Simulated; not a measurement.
# Cl2Au2Sb2, r2SCANh: a self-consistent calculation at fixed positions

Program: an electronic-structure code (development build), plane waves with its own PAW datasets. The cell is a known structure type with other elements put in, then strained and with its atoms displaced. It was generated, and needn't be a real material.

## Input

Lengths are in Å, energies in eV and positions fractional. Keys for the starting density, mixing and convergence are left out.

```yaml
crystal:
  lattice:
    - [4.421869, -0.0058, -0.03246]
    - [-2.215958, 3.775247, 0.036168]
    - [-0.058293, 0.041344, 7.962611]
  atoms:
    - { symbol: Cl, position: [0.03196, 0.039012, 0.273425] }
    - { symbol: Cl, position: [0.999702, 0.97802, 0.7631] }
    - { symbol: Au, position: [0.32496, 0.63814, 0.069084] }
    - { symbol: Au, position: [0.654447, 0.342091, 0.544293] }
    - { symbol: Sb, position: [0.342808, 0.656988, 0.475139] }
    - { symbol: Sb, position: [0.662974, 0.326441, 0.989633] }
kpoints:
  mp_grid: { grid: [3, 3, 1], shift: [0, 0, 0] }
magnetization:
  spin_polarized: false
scf:
  occupations: { method: gaussian, width: 0.1759 }
hamiltonian:
  pseudopotentials: { kind: paw }
  xc: r2scanh
basis:
  ecutwfc: 500
```

## Result

The hybrid ran on the mesh above. Its free energy and density were then corrected to a 5×5×3 mesh, by adding the change that an r2SCAN run showed between the two meshes.

- Free energy: -41488.3946 eV per cell, -6914.7324 eV per atom (its zero depends on the PAW datasets)
- Valence electrons: 82
- k-points at the start of the run: 5
- Spin: not polarised

Electrons near each atom are the smooth valence density's integral over a sphere (radii in Å: Cl 1.28, Au 1.40, Sb 1.40). The spheres may overlap, only waves up to 11 Å⁻¹ are summed, and the values aren't ionic charges.

| Atom | Electrons |
|---|---|
| Cl 1 | 6.20 |
| Cl 2 | 6.17 |
| Au 3 | 18.01 |
| Au 4 | 18.04 |
| Sb 5 | 13.11 |
| Sb 6 | 13.05 |

Long-wave Fourier components of the smooth valence density, as its integral over the cell times exp(-iG·r), in electrons:

| h k l | d, Å | Re | Im |
|---|---|---|---|
| 0 0 1 | 7.962 | -1.22 | -3.73 |
| 0 0 2 | 3.981 | 33.0 | -11.5 |
| 1 -1 0 | 3.819 | -11.1 | 0.20 |
| 1 0 0 | 3.811 | -16.3 | -1.62 |
| 0 1 0 | 3.772 | -18.1 | -2.02 |
| 1 -1 -1 | 3.468 | -12.4 | 4.32 |
| 1 0 -1 | 3.447 | 12.1 | -5.61 |
| 1 0 1 | 3.427 | -8.67 | -3.36 |
| 0 1 1 | 3.423 | 7.20 | 5.39 |
| 1 -1 1 | 3.419 | 9.64 | 6.36 |
| 0 1 -1 | 3.395 | -7.58 | 0.90 |
| 1 -1 -2 | 2.781 | -20.6 | -6.80 |
| 1 0 -2 | 2.763 | -21.7 | -4.03 |
| 0 1 2 | 2.752 | -23.0 | 5.15 |

This state isn't known to be the ground state.
